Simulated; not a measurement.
# Sc10Au10Si10, a composed functional: a self-consistent calculation at fixed positions

Program: an electronic-structure code (development build), plane waves with its own PAW datasets. The cell is a slab in vacuum. It was generated, and needn't be a real material.

## Input

Lengths are in Å, energies in eV and positions fractional. Keys for the starting density, mixing and convergence are left out.

```yaml
crystal:
  lattice:
    - [4.210421, 0.0, 0.0]
    - [-2.105498, 7.715507, 0.0]
    - [0.0, 0.0, 31.6909865]
  atoms:
    - { symbol: Sc, position: [0.897075, 0.535558, 0.26940847] }
    - { symbol: Sc, position: [0.523029, 0.751796, 0.37182433] }
    - { symbol: Sc, position: [0.103751, 0.998568, 0.47319642] }
    - { symbol: Sc, position: [0.690255, 0.204055, 0.57746368] }
    - { symbol: Sc, position: [0.361057, 0.438022, 0.6805067] }
    - { symbol: Au, position: [0.210626, 0.26273, 0.26821507] }
    - { symbol: Au, position: [0.87083, 0.483555, 0.36192588] }
    - { symbol: Au, position: [0.484678, 0.714134, 0.46659771] }
    - { symbol: Au, position: [0.078726, 0.928683, 0.56969863] }
    - { symbol: Au, position: [0.707429, 0.139475, 0.67209343] }
    - { symbol: Au, position: [0.057003, 0.914641, 0.30656283] }
    - { symbol: Au, position: [0.687081, 0.137046, 0.40929753] }
    - { symbol: Au, position: [0.355219, 0.374802, 0.51411674] }
    - { symbol: Au, position: [0.88416, 0.582043, 0.61318399] }
    - { symbol: Au, position: [0.581758, 0.818015, 0.72097733] }
    - { symbol: Sc, position: [0.706502, 0.177466, 0.32380146] }
    - { symbol: Sc, position: [0.329308, 0.398785, 0.42451406] }
    - { symbol: Sc, position: [0.948014, 0.597832, 0.53408811] }
    - { symbol: Sc, position: [0.4814, 0.855111, 0.62239813] }
    - { symbol: Sc, position: [0.077732, 0.036628, 0.72702408] }
    - { symbol: Si, position: [0.407718, 0.480428, 0.32371874] }
    - { symbol: Si, position: [0.994658, 0.691366, 0.42743479] }
    - { symbol: Si, position: [0.59902, 0.932837, 0.53153134] }
    - { symbol: Si, position: [0.189554, 0.164962, 0.64034513] }
    - { symbol: Si, position: [0.792656, 0.353122, 0.73178494] }
    - { symbol: Si, position: [0.515628, 0.783989, 0.27963705] }
    - { symbol: Si, position: [0.180782, 0.042984, 0.39109334] }
    - { symbol: Si, position: [0.795048, 0.24886, 0.49088399] }
    - { symbol: Si, position: [0.308633, 0.455786, 0.59112434] }
    - { symbol: Si, position: [0.99987, 0.712445, 0.69238589] }
kpoints:
  mp_grid: { grid: [5, 3, 1], shift: [0.5, 0.5, 0.0] }
magnetization:
  spin_polarized: false
scf:
  occupations: { method: gaussian, width: 0.0165 }
  lower_state_search: "off"
hamiltonian:
  pseudopotentials: { kind: paw }
  xc: { exchange: b88, correlation: lyp }
efield:
  axis: 3
  dipole_correction: true
  amplitude: 0.114
basis:
  ecutwfc: 420
```

## Result

- Free energy: -159581.8836 eV per cell, -5319.3961 eV per atom (its zero depends on the PAW datasets)
- Energy extrapolated to zero smearing: -159581.8815 eV per cell
- Valence electrons: 340
- k-points at the start of the run: 8
- Spin: not polarised

Electrons near each atom are the smooth valence density's integral over a sphere (radii in Å: Sc 1.40, Au 1.40, Si 1.40). The spheres may overlap, only waves up to 11 Å⁻¹ are summed, and the values aren't ionic charges.

| Atom | Electrons |
|---|---|
| Sc 1 | 9.52 |
| Sc 2 | 9.63 |
| Sc 3 | 9.66 |
| Sc 4 | 9.71 |
| Sc 5 | 9.69 |
| Au 6 | 17.91 |
| Au 7 | 18.23 |
| Au 8 | 18.12 |
| Au 9 | 18.22 |
| Au 10 | 18.34 |
| Au 11 | 17.99 |
| Au 12 | 18.29 |
| Au 13 | 18.20 |
| Au 14 | 18.19 |
| Au 15 | 18.13 |
| Sc 16 | 9.63 |
| Sc 17 | 9.57 |
| Sc 18 | 9.70 |
| Sc 19 | 9.67 |
| Sc 20 | 9.77 |
| Si 21 | 3.84 |
| Si 22 | 3.60 |
| Si 23 | 3.69 |
| Si 24 | 3.86 |
| Si 25 | 3.15 |
| Si 26 | 3.35 |
| Si 27 | 3.88 |
| Si 28 | 3.58 |
| Si 29 | 3.68 |
| Si 30 | 3.49 |

Long-wave Fourier components of the smooth valence density, as its integral over the cell times exp(-iG·r), in electrons:

| h k l | d, Å | Re | Im |
|---|---|---|---|
| 0 0 1 | 31.691 | -211 | -5.66 |
| 0 0 2 | 15.845 | -8.40 | -0.48 |
| 0 0 3 | 10.564 | 71.5 | 8.34 |
| 0 0 4 | 7.923 | 6.57 | -5.53 |
| 0 1 0 | 7.715 | 6.63 | -4.89 |
| 0 1 1 | 7.497 | -15.5 | 17.5 |
| 0 1 -1 | 7.497 | 20.3 | -19.2 |
| 0 1 2 | 6.937 | -7.55 | 0.88 |
| 0 1 -2 | 6.937 | -23.9 | 15.9 |
| 0 0 5 | 6.338 | -41.0 | -0.39 |
| 0 1 3 | 6.231 | 17.7 | -17.0 |
| 0 1 -3 | 6.231 | 5.91 | 4.37 |
| 0 1 4 | 5.527 | 9.97 | 4.91 |
| 0 1 -4 | 5.527 | 1.43 | -6.19 |

This state isn't known to be the ground state.
